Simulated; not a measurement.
# Ga6Tl2H6, a composed functional: a self-consistent calculation at fixed positions

Program: an electronic-structure code (development build), plane waves with its own PAW datasets. The cell is a known structure type with other elements put in, then strained and with its atoms displaced. It was generated, and needn't be a real material.

## Input

Lengths are in Å, energies in eV and positions fractional. Keys for the starting density, mixing and convergence are left out.

```yaml
crystal:
  lattice:
    - [-0.042261, 4.840406, 4.889201]
    - [4.80283, 0.01216, 4.83478]
    - [4.808336, 4.791491, 0.006654]
  atoms:
    - { symbol: Ga, position: [0.865166, 0.130449, 0.142745] }
    - { symbol: Ga, position: [0.17284, 0.876091, 0.110498] }
    - { symbol: Ga, position: [0.147774, 0.857388, 0.863735] }
    - { symbol: Ga, position: [0.849309, 0.139093, 0.867737] }
    - { symbol: Ga, position: [0.149376, 0.165149, 0.858156] }
    - { symbol: Ga, position: [0.879807, 0.874741, 0.141269] }
    - { symbol: Tl, position: [0.251561, 0.236445, 0.261633] }
    - { symbol: Tl, position: [0.758084, 0.76387, 0.710798] }
    - { symbol: H, position: [0.742793, 0.251085, 0.260089] }
    - { symbol: H, position: [0.275813, 0.715498, 0.266361] }
    - { symbol: H, position: [0.266537, 0.746015, 0.721989] }
    - { symbol: H, position: [0.761945, 0.263559, 0.715007] }
    - { symbol: H, position: [0.270402, 0.266387, 0.73693] }
    - { symbol: H, position: [0.726865, 0.739792, 0.267565] }
kpoints:
  mp_grid: { grid: [3, 3, 3], shift: [0.0, 0.5, 0.5] }
magnetization:
  spin_polarized: false
scf:
  occupations: { method: fermi_dirac, width: 0.02 }
  lower_state_search: "off"
hamiltonian:
  pseudopotentials: { kind: paw }
  xc: { exchange: slater, correlation: pbe }
basis:
  ecutwfc: 420
```

## Result

- Free energy: -44188.4319 eV per cell, -3156.3166 eV per atom (its zero depends on the PAW datasets)
- Energy extrapolated to zero smearing: -44188.4319 eV per cell
- Valence electrons: 110
- k-points at the start of the run: 14
- Spin: not polarised

Electrons near each atom are the smooth valence density's integral over a sphere (radii in Å: Ga 1.40, Tl 1.40, H 0.66). The spheres may overlap, only waves up to 11 Å⁻¹ are summed, and the values aren't ionic charges.

| Atom | Electrons |
|---|---|
| Ga 1 | 15.79 |
| Ga 2 | 15.21 |
| Ga 3 | 14.89 |
| Ga 4 | 14.81 |
| Ga 5 | 14.61 |
| Ga 6 | 15.83 |
| Tl 7 | 11.09 |
| Tl 8 | 11.09 |
| H 9 | 0.99 |
| H 10 | 0.83 |
| H 11 | 0.88 |
| H 12 | 0.94 |
| H 13 | 1.09 |
| H 14 | 0.71 |

Long-wave Fourier components of the smooth valence density, as its integral over the cell times exp(-iG·r), in electrons:

| h k l | d, Å | Re | Im |
|---|---|---|---|
| 1 0 0 | 5.635 | 41.9 | -2.84 |
| 1 1 1 | 5.570 | 43.7 | -4.11 |
| 0 0 1 | 5.559 | 41.8 | 0.54 |
| 0 1 0 | 5.551 | 45.9 | -1.94 |
| 1 1 0 | 4.858 | 22.2 | -1.22 |
| 0 1 1 | 4.826 | 22.9 | -3.96 |
| 1 0 1 | 4.809 | 22.2 | -4.28 |
| 1 0 -1 | 3.441 | 25.7 | -4.19 |
| 2 1 1 | 3.440 | 23.6 | 1.12 |
| 1 -1 0 | 3.420 | 25.0 | 0.94 |
| 1 2 1 | 3.407 | 26.9 | 0.41 |
| 0 1 -1 | 3.397 | 28.3 | 0.39 |
| 1 1 2 | 3.394 | 26.8 | -2.21 |
| 2 1 0 | 2.945 | 1.22 | 3.19 |

This state isn't known to be the ground state.
